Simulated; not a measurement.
# Se6Tl6B2, PBE: a self-consistent calculation at fixed positions

Program: an electronic-structure code (development build), plane waves with its own PAW datasets. The cell is strained, with displaced atoms. It was generated, and needn't be a real material.

## Input

Lengths are in Å, energies in eV and positions fractional. Keys for the starting density, mixing and convergence are left out.

```yaml
crystal:
  lattice:
    - [5.464368, 0.018659, 0.026917]
    - [0.03397, 10.026278, 0.036896]
    - [-0.8586, 0.02177, 6.813346]
  atoms:
    - { symbol: Se, position: [0.682695, 0.248978, 0.452759] }
    - { symbol: Se, position: [0.312133, 0.747891, 0.535185] }
    - { symbol: Se, position: [0.243378, 0.082303, 0.159396] }
    - { symbol: Se, position: [0.741879, 0.568838, 0.832045] }
    - { symbol: Se, position: [0.753799, 0.91874, 0.826289] }
    - { symbol: Se, position: [0.219322, 0.404056, 0.161366] }
    - { symbol: Tl, position: [0.724165, 0.579477, 0.332463] }
    - { symbol: Tl, position: [0.249447, 0.066336, 0.67252] }
    - { symbol: Tl, position: [0.277662, 0.459414, 0.667313] }
    - { symbol: Tl, position: [0.737489, 0.942854, 0.317132] }
    - { symbol: Tl, position: [0.819038, 0.24052, 0.976977] }
    - { symbol: Tl, position: [0.201515, 0.756856, 0.021252] }
    - { symbol: B, position: [0.404539, 0.254188, 0.247807] }
    - { symbol: B, position: [0.587865, 0.741476, 0.739836] }
kpoints:
  mp_grid: { grid: [4, 2, 3], shift: [0.5, 0.0, 0.5] }
magnetization:
  spin_polarized: false
scf:
  occupations: { method: fermi_dirac }
  lower_state_search: "off"
hamiltonian:
  pseudopotentials: { kind: paw }
  xc: pbe
basis:
  ecutwfc: 420
```

## Result

- Free energy: -101794.8741 eV per cell, -7271.0624 eV per atom (its zero depends on the PAW datasets)
- Energy extrapolated to zero smearing: -101794.8709 eV per cell
- Valence electrons: 180
- k-points at the start of the run: 12
- Spin: not polarised

Electrons near each atom are the smooth valence density's integral over a sphere (radii in Å: Se 1.40, Tl 1.40, B 1.15). The spheres may overlap, only waves up to 11 Å⁻¹ are summed, and the values aren't ionic charges.

| Atom | Electrons |
|---|---|
| Se 1 | 15.10 |
| Se 2 | 15.14 |
| Se 3 | 15.12 |
| Se 4 | 15.12 |
| Se 5 | 15.04 |
| Se 6 | 15.22 |
| Tl 7 | 11.14 |
| Tl 8 | 11.15 |
| Tl 9 | 11.19 |
| Tl 10 | 11.16 |
| Tl 11 | 11.18 |
| Tl 12 | 11.15 |
| B 13 | 3.11 |
| B 14 | 2.90 |

Long-wave Fourier components of the smooth valence density, as its integral over the cell times exp(-iG·r), in electrons:

| h k l | d, Å | Re | Im |
|---|---|---|---|
| 0 1 0 | 10.026 | 1.14 | -0.31 |
| 0 0 1 | 6.817 | 2.41 | -0.31 |
| 0 1 1 | 5.657 | -17.1 | -5.14 |
| 0 1 -1 | 5.619 | 21.3 | -0.91 |
| 1 0 0 | 5.425 | -8.89 | -0.52 |
| 0 2 0 | 5.013 | 4.79 | -3.01 |
| 1 1 0 | 4.787 | 1.89 | -3.16 |
| 1 -1 0 | 4.756 | 2.37 | 3.45 |
| 1 0 -1 | 4.518 | 31.1 | 0.75 |
| 1 1 -1 | 4.121 | -18.4 | -7.96 |
| 1 -1 -1 | 4.116 | 15.5 | -0.43 |
| 0 2 1 | 4.053 | 9.68 | 9.37 |
| 0 2 -1 | 4.025 | 7.41 | -3.31 |
| 1 0 1 | 4.016 | 8.13 | -2.52 |

This state isn't known to be the ground state.
